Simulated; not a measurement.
# HgICo6H3, BLYP: a self-consistent calculation at fixed positions

Program: an electronic-structure code (development build), plane waves with its own PAW datasets. The cell is a known structure type with other elements put in, at an estimated volume, with no exact symmetry. It was generated, and needn't be a real material.

## Input

Lengths are in Å, energies in eV and positions fractional. Keys for the starting density, mixing and convergence are left out.

```yaml
crystal:
  lattice:
    - [5.061049, 0.0, 0.0]
    - [2.463058, 5.018632, 0.0]
    - [1.383718, 2.069446, 5.356071]
  atoms:
    - { symbol: Hg, position: [0.0, 0.0, 0.0] }
    - { symbol: I, position: [0.52212, 0.52248, 0.48254] }
    - { symbol: Co, position: [0.7799, 0.4264, 0.7348] }
    - { symbol: Co, position: [0.5422, 0.89, 0.3179] }
    - { symbol: Co, position: [0.5049, 0.1288, 0.6672] }
    - { symbol: H, position: [0.692883, 0.131804, 0.69924] }
    - { symbol: Co, position: [0.271, 0.5785, 0.2407] }
    - { symbol: Co, position: [0.87, 0.3415, 0.2739] }
    - { symbol: H, position: [0.938767, 0.269294, 0.44834] }
    - { symbol: Co, position: [0.1726, 0.6679, 0.7013] }
    - { symbol: H, position: [0.208726, 0.547688, 0.885459] }
kpoints:
  mp_grid: { grid: [4, 4, 4], shift: [0.5, 0.5, 0.5] }
magnetization:
  spin_polarized: false
scf:
  occupations: { method: fermi_dirac }
  lower_state_search: "off"
hamiltonian:
  pseudopotentials: { kind: paw }
  xc: blyp
basis:
  ecutwfc: 420
```

## Result

- Free energy: -52191.3387 eV per cell, -4744.6672 eV per atom (its zero depends on the PAW datasets)
- Energy extrapolated to zero smearing: -52191.1434 eV per cell
- Valence electrons: 142
- k-points at the start of the run: 32
- Spin: not polarised

Electrons near each atom are the smooth valence density's integral over a sphere (radii in Å: Hg 1.40, I 1.40, Co 1.39, H 0.66). The spheres may overlap, only waves up to 11 Å⁻¹ are summed, and the values aren't ionic charges.

| Atom | Electrons |
|---|---|
| Hg 1 | 19.06 |
| I 2 | 18.37 |
| Co 3 | 17.63 |
| Co 4 | 17.27 |
| Co 5 | 17.60 |
| H 6 | 1.62 |
| Co 7 | 17.55 |
| Co 8 | 17.66 |
| H 9 | 1.60 |
| Co 10 | 17.72 |
| H 11 | 1.55 |

Long-wave Fourier components of the smooth valence density, as its integral over the cell times exp(-iG·r), in electrons:

| h k l | d, Å | Re | Im |
|---|---|---|---|
| 0 0 1 | 5.356 | -18.9 | -1.64 |
| 0 1 0 | 4.681 | -17.5 | 0.27 |
| 1 0 0 | 4.535 | -7.52 | 4.01 |
| 0 1 1 | 4.396 | 29.2 | 0.52 |
| 1 1 0 | 4.163 | 29.0 | -1.96 |
| 1 1 1 | 4.126 | -6.02 | 4.21 |
| 1 0 1 | 3.571 | 31.1 | -2.13 |
| 1 0 -1 | 3.360 | 34.9 | -6.29 |
| 0 1 -1 | 3.026 | 10.7 | -0.48 |
| 1 1 -1 | 2.813 | 23.0 | -0.28 |
| 0 1 2 | 2.800 | 19.4 | 2.79 |
| 1 1 2 | 2.779 | 33.8 | -3.93 |
| 1 2 1 | 2.770 | -3.07 | 2.12 |
| 1 -1 0 | 2.765 | -31.5 | 7.14 |

This state isn't known to be the ground state.
